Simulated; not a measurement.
# Mg2Sb2Cs, r2SCAN: a self-consistent calculation at fixed positions

Program: an electronic-structure code (development build), plane waves with its own PAW datasets. The cell is a known structure type with other elements put in, then strained and with its atoms displaced. It was generated, and needn't be a real material.

## Input

Lengths are in Å, energies in eV and positions fractional. Keys for the starting density, mixing and convergence are left out.

```yaml
crystal:
  lattice:
    - [2.423424, 4.24794, 0.087034]
    - [-2.410601, 4.240537, -0.018737]
    - [0.179611, 0.066959, 8.537815]
  atoms:
    - { symbol: Mg, position: [0.329058, 0.31671, 0.618506] }
    - { symbol: Mg, position: [0.678628, 0.663806, 0.364608] }
    - { symbol: Sb, position: [0.338318, 0.353042, 0.25905] }
    - { symbol: Sb, position: [0.697157, 0.668565, 0.72053] }
    - { symbol: Cs, position: [0.002656, 0.002839, 0.01009] }
kpoints:
  mp_grid: { grid: [4, 4, 2], shift: [0.0, 0.5, 0.0] }
magnetization:
  spin_polarized: false
scf:
  occupations: { method: fermi_dirac }
  lower_state_search: "off"
hamiltonian:
  pseudopotentials: { kind: paw }
  xc: r2scan
basis:
  ecutwfc: 500
```

## Result

- Free energy: -22539.0865 eV per cell, -4507.8173 eV per atom (its zero depends on the PAW datasets)
- Energy extrapolated to zero smearing: -22539.0221 eV per cell
- Valence electrons: 59
- k-points at the start of the run: 16
- Spin: not polarised

Electrons near each atom are the smooth valence density's integral over a sphere (radii in Å: Mg 1.40, Sb 1.40, Cs 1.40). The spheres may overlap, only waves up to 11 Å⁻¹ are summed, and the values aren't ionic charges.

| Atom | Electrons |
|---|---|
| Mg 1 | 8.79 |
| Mg 2 | 8.78 |
| Sb 3 | 13.18 |
| Sb 4 | 13.16 |
| Cs 5 | 6.72 |

Long-wave Fourier components of the smooth valence density, as its integral over the cell times exp(-iG·r), in electrons:

| h k l | d, Å | Re | Im |
|---|---|---|---|
| 0 0 1 | 8.531 | -8.80 | -1.40 |
| 0 0 2 | 4.266 | -17.3 | -3.48 |
| 1 1 0 | 4.244 | -15.9 | 1.59 |
| 1 0 0 | 4.203 | -11.9 | 1.16 |
| 0 1 0 | 4.194 | -14.7 | 0.29 |
| 1 0 1 | 3.840 | 1.22 | 0.93 |
| 1 1 1 | 3.824 | 21.0 | -2.92 |
| 0 1 -1 | 3.808 | 18.5 | -2.38 |
| 1 1 -1 | 3.776 | 3.50 | 3.87 |
| 0 1 1 | 3.720 | 2.87 | 1.40 |
| 1 0 -1 | 3.705 | 18.9 | -2.92 |
| 1 0 2 | 3.064 | 2.07 | -1.27 |
| 0 1 -2 | 3.035 | 21.6 | -1.37 |
| 1 1 2 | 3.033 | 20.0 | 0.94 |

This state isn't known to be the ground state.
